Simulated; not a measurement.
# KO8S2Al, r2SCAN: a self-consistent calculation at fixed positions

Program: an electronic-structure code (development build), plane waves with its own PAW datasets. The cell is a crystal's, with a point defect. It was generated, and needn't be a real material.

## Input

Lengths are in Å, energies in eV and positions fractional. Keys for the starting density, mixing and convergence are left out.

```yaml
crystal:
  lattice:
    - [4.668231, -0.020112, -0.001972]
    - [-2.351533, 4.057321, 0.077258]
    - [-0.003336, 0.148969, 8.246369]
  atoms:
    - { symbol: K, position: [0.973645, 0.966483, 0.004368] }
    - { symbol: O, position: [0.990444, 0.994946, 0.506391] }
    - { symbol: S, position: [0.324302, 0.673028, 0.222935] }
    - { symbol: S, position: [0.66032, 0.327811, 0.770526] }
    - { symbol: Al, position: [0.318298, 0.631429, 0.003222] }
    - { symbol: O, position: [0.682325, 0.349318, 0.979586] }
    - { symbol: O, position: [0.304424, 0.328869, 0.316217] }
    - { symbol: O, position: [0.667367, 0.992143, 0.323548] }
    - { symbol: O, position: [0.009053, 0.666659, 0.316409] }
    - { symbol: O, position: [0.333267, 0.333408, 0.669916] }
    - { symbol: O, position: [0.999896, 0.676439, 0.70214] }
    - { symbol: O, position: [0.666533, 0.012368, 0.681873] }
kpoints:
  mp_grid: { grid: [5, 5, 3], shift: [0.5, 0.5, 0.0] }
magnetization:
  spin_polarized: false
scf:
  occupations: { method: gaussian, width: 0.0534 }
  lower_state_search: "off"
hamiltonian:
  pseudopotentials: { kind: paw }
  xc: r2scan
basis:
  ecutwfc: 500
```

## Result

- Free energy: -8416.7163 eV per cell, -701.3930 eV per atom (its zero depends on the PAW datasets)
- Energy extrapolated to zero smearing: -8416.7127 eV per cell
- Valence electrons: 72
- k-points at the start of the run: 38
- Spin: not polarised

Electrons near each atom are the smooth valence density's integral over a sphere (radii in Å: K 1.40, O 0.95, S 1.32, Al 1.40). The spheres may overlap, only waves up to 11 Å⁻¹ are summed, and the values aren't ionic charges.

| Atom | Electrons |
|---|---|
| K 1 | 8.01 |
| O 2 | 5.07 |
| S 3 | 6.79 |
| S 4 | 6.76 |
| Al 5 | 2.57 |
| O 6 | 5.64 |
| O 7 | 5.47 |
| O 8 | 5.43 |
| O 9 | 5.55 |
| O 10 | 5.46 |
| O 11 | 5.55 |
| O 12 | 5.53 |

Long-wave Fourier components of the smooth valence density, as the integral over the cell of the density times exp(-iG·r), in electrons:

| h k l | d, Å | Re | Im |
|---|---|---|---|
| 0 0 1 | 8.242 | -2.46 | 0.74 |
| 0 0 2 | 4.121 | -9.83 | 0.62 |
| 1 -1 0 | 4.058 | 4.25 | -2.99 |
| 0 1 0 | 4.045 | 4.40 | -1.78 |
| 1 0 0 | 4.028 | 5.92 | 4.05 |
| 0 1 1 | 3.686 | 2.68 | -1.31 |
| 1 -1 -1 | 3.669 | -9.48 | -4.38 |
| 1 0 1 | 3.645 | -7.81 | 3.65 |
| 1 -1 1 | 3.614 | 4.34 | -4.89 |
| 1 0 -1 | 3.594 | 5.32 | 5.37 |
| 0 1 -1 | 3.579 | -8.93 | -1.24 |
| 0 1 2 | 2.942 | 9.22 | -4.11 |
| 1 -1 -2 | 2.920 | 7.76 | -1.13 |
| 1 0 2 | 2.907 | 4.91 | 5.38 |

This state isn't known to be the ground state.
